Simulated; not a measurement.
# Ba2WO6Fe, r2SCAN: a self-consistent calculation at fixed positions

Program: an electronic-structure code (development build), plane waves with its own PAW datasets. The cell is a slab in vacuum. It was generated, and needn't be a real material.

## Input

Lengths are in Å, energies in eV and positions fractional. Keys for the starting density, mixing and convergence are left out.

```yaml
crystal:
  lattice:
    - [5.804493, 0.0, 0.0]
    - [0.038851, 8.097894, 0.0]
    - [0.0, 0.0, 10.776606]
  atoms:
    - { symbol: Ba, position: [0.87243, 0.629373, 0.1983], spin: 0.0 }
    - { symbol: Ba, position: [0.870183, 0.125621, 0.215821], spin: 0.0 }
    - { symbol: W, position: [0.381261, 0.38356, 0.215266], spin: 1.0 }
    - { symbol: O, position: [0.116041, 0.885922, 0.066921], spin: 0.0 }
    - { symbol: O, position: [0.617098, 0.385121, 0.08878], spin: 0.0 }
    - { symbol: O, position: [0.157992, 0.377643, 0.08415], spin: 0.0 }
    - { symbol: O, position: [0.654209, 0.88868, 0.067393], spin: 0.0 }
    - { symbol: O, position: [0.381741, 0.617942, 0.21303], spin: 0.0 }
    - { symbol: O, position: [0.379595, 0.149525, 0.212514], spin: 0.0 }
    - { symbol: Fe, position: [0.400487, 0.884949, 0.205662], spin: -4.0 }
kpoints:
  mp_grid: { grid: [3, 3, 1], shift: [0.5, 0.5, 0.0] }
magnetization:
  spin_polarized: true
scf:
  occupations: { method: fermi_dirac }
hamiltonian:
  pseudopotentials: { kind: paw }
  xc: r2scan
basis:
  ecutwfc: 500
```

## Result

- Free energy: -30220.4651 eV per cell, -3022.0465 eV per atom (its zero depends on the PAW datasets)
- Energy extrapolated to zero smearing: -30220.4493 eV per cell
- Valence electrons: 86
- k-points at the start of the run: 5
- Spin: collinear
- Total spin moment of the cell: about -4.0 μB

Electrons near each atom are the smooth valence density's integral over a sphere (radii in Å: Ba 1.40, W 1.40, O 0.95, Fe 1.40). The spheres may overlap, only waves up to 11 Å⁻¹ are summed, and the values aren't ionic charges. The spin moments are the program's own, from other spheres that don't overlap.

| Atom | Electrons | Spin moment, μB |
|---|---|---|
| Ba 1 | 7.34 | 0.02 |
| Ba 2 | 7.33 | 0.02 |
| W 3 | 13.00 | 0.18 |
| O 4 | 5.36 | -0.76 |
| O 5 | 5.58 | 0.04 |
| O 6 | 5.57 | 0.03 |
| O 7 | 5.42 | -0.59 |
| O 8 | 5.70 | -0.03 |
| O 9 | 5.70 | -0.02 |
| Fe 10 | 15.05 | -3.41 |

Long-wave Fourier components of the smooth valence density, as its integral over the cell times exp(-iG·r), in electrons:

| h k l | d, Å | Re | Im |
|---|---|---|---|
| 0 0 1 | 10.777 | 36.1 | -67.0 |
| 0 1 0 | 8.098 | 1.63 | 0.69 |
| 0 1 1 | 6.474 | 1.25 | 1.07 |
| 0 1 -1 | 6.474 | 1.53 | 2.28 |
| 1 0 0 | 5.804 | -18.7 | -13.8 |
| 0 0 2 | 5.388 | -30.5 | -42.3 |
| 1 0 1 | 5.110 | -17.3 | 15.1 |
| 1 0 -1 | 5.110 | 9.11 | -21.0 |
| 1 1 0 | 4.728 | -1.67 | 0.85 |
| 1 -1 0 | 4.707 | 0.92 | 1.51 |
| 0 1 2 | 4.486 | 1.40 | 0.44 |
| 0 1 -2 | 4.486 | -1.11 | 1.11 |
| 1 1 1 | 4.330 | -1.51 | 2.42 |
| 1 1 -1 | 4.330 | -0.39 | -0.49 |

This state isn't known to be the ground state.
